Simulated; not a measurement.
# LaO5N3, r2SCAN: a self-consistent calculation at fixed positions

Program: an electronic-structure code (development build), plane waves with its own PAW datasets. The cell is a crystal's, with a point defect. It was generated, and needn't be a real material.

## Input

Lengths are in Å, energies in eV and positions fractional. Keys for the starting density, mixing and convergence are left out.

```yaml
crystal:
  lattice:
    - [5.268051, 3.262669, 1.406151]
    - [-5.190709, 3.095716, 1.480264]
    - [-0.105915, -6.296459, 1.304104]
  atoms:
    - { symbol: La, position: [0.247439, 0.259852, 0.270365] }
    - { symbol: O, position: [0.565246, 0.15994, 0.154872] }
    - { symbol: O, position: [0.158438, 0.557223, 0.160355] }
    - { symbol: O, position: [0.124899, 0.124999, 0.517923] }
    - { symbol: O, position: [0.854986, 0.588804, 0.863843] }
    - { symbol: O, position: [0.829825, 0.82014, 0.573883] }
    - { symbol: "N", position: [0.441957, 0.893644, 0.890406] }
    - { symbol: "N", position: [0.892481, 0.430804, 0.922474] }
    - { symbol: "N", position: [0.928888, 0.908536, 0.463304] }
kpoints:
  mp_grid: { grid: [5, 5, 5], shift: [0.0, 0.5, 0.0] }
magnetization:
  spin_polarized: false
scf:
  occupations: { method: fermi_dirac, width: 0.0294 }
  lower_state_search: "off"
hamiltonian:
  pseudopotentials: { kind: paw }
  xc: r2scan
basis:
  ecutwfc: 500
```

## Result

- Free energy: -10252.0887 eV per cell, -1139.1210 eV per atom (its zero depends on the PAW datasets)
- Energy extrapolated to zero smearing: -10252.0783 eV per cell
- Valence electrons: 56
- k-points at the start of the run: 63
- Spin: not polarised

Electrons near each atom are the smooth valence density's integral over a sphere (radii in Å: La 1.40, O 0.95, N 1.02). The spheres may overlap, only waves up to 11 Å⁻¹ are summed, and the values aren't ionic charges.

| Atom | Electrons |
|---|---|
| La 1 | 8.07 |
| O 2 | 5.86 |
| O 3 | 6.22 |
| O 4 | 6.13 |
| O 5 | 6.01 |
| O 6 | 5.87 |
| N 7 | 5.09 |
| N 8 | 6.39 |
| N 9 | 6.10 |

Long-wave Fourier components of the smooth valence density, as its integral over the cell times exp(-iG·r), in electrons:

| h k l | d, Å | Re | Im |
|---|---|---|---|
| 1 0 -1 | 5.481 | 5.16 | -2.17 |
| 0 1 -1 | 5.330 | -0.32 | -0.95 |
| 1 -1 0 | 5.227 | 4.66 | -5.25 |
| 0 1 0 | 3.840 | 1.68 | -1.39 |
| 1 0 0 | 3.820 | 9.62 | -0.16 |
| 0 0 1 | 3.789 | 1.20 | -3.85 |
| 1 1 -1 | 3.185 | -16.0 | -1.91 |
| 1 1 -2 | 3.156 | -11.4 | -1.91 |
| 1 -1 -1 | 3.106 | -24.6 | -1.63 |
| 2 -1 -1 | 3.092 | -5.43 | -2.00 |
| 1 -1 1 | 3.031 | -17.2 | -2.48 |
| 1 -2 1 | 3.011 | -8.55 | -0.93 |
| 2 0 -2 | 2.740 | 17.7 | 1.76 |
| 2 0 -1 | 2.732 | 14.5 | -0.34 |

This state isn't known to be the ground state.
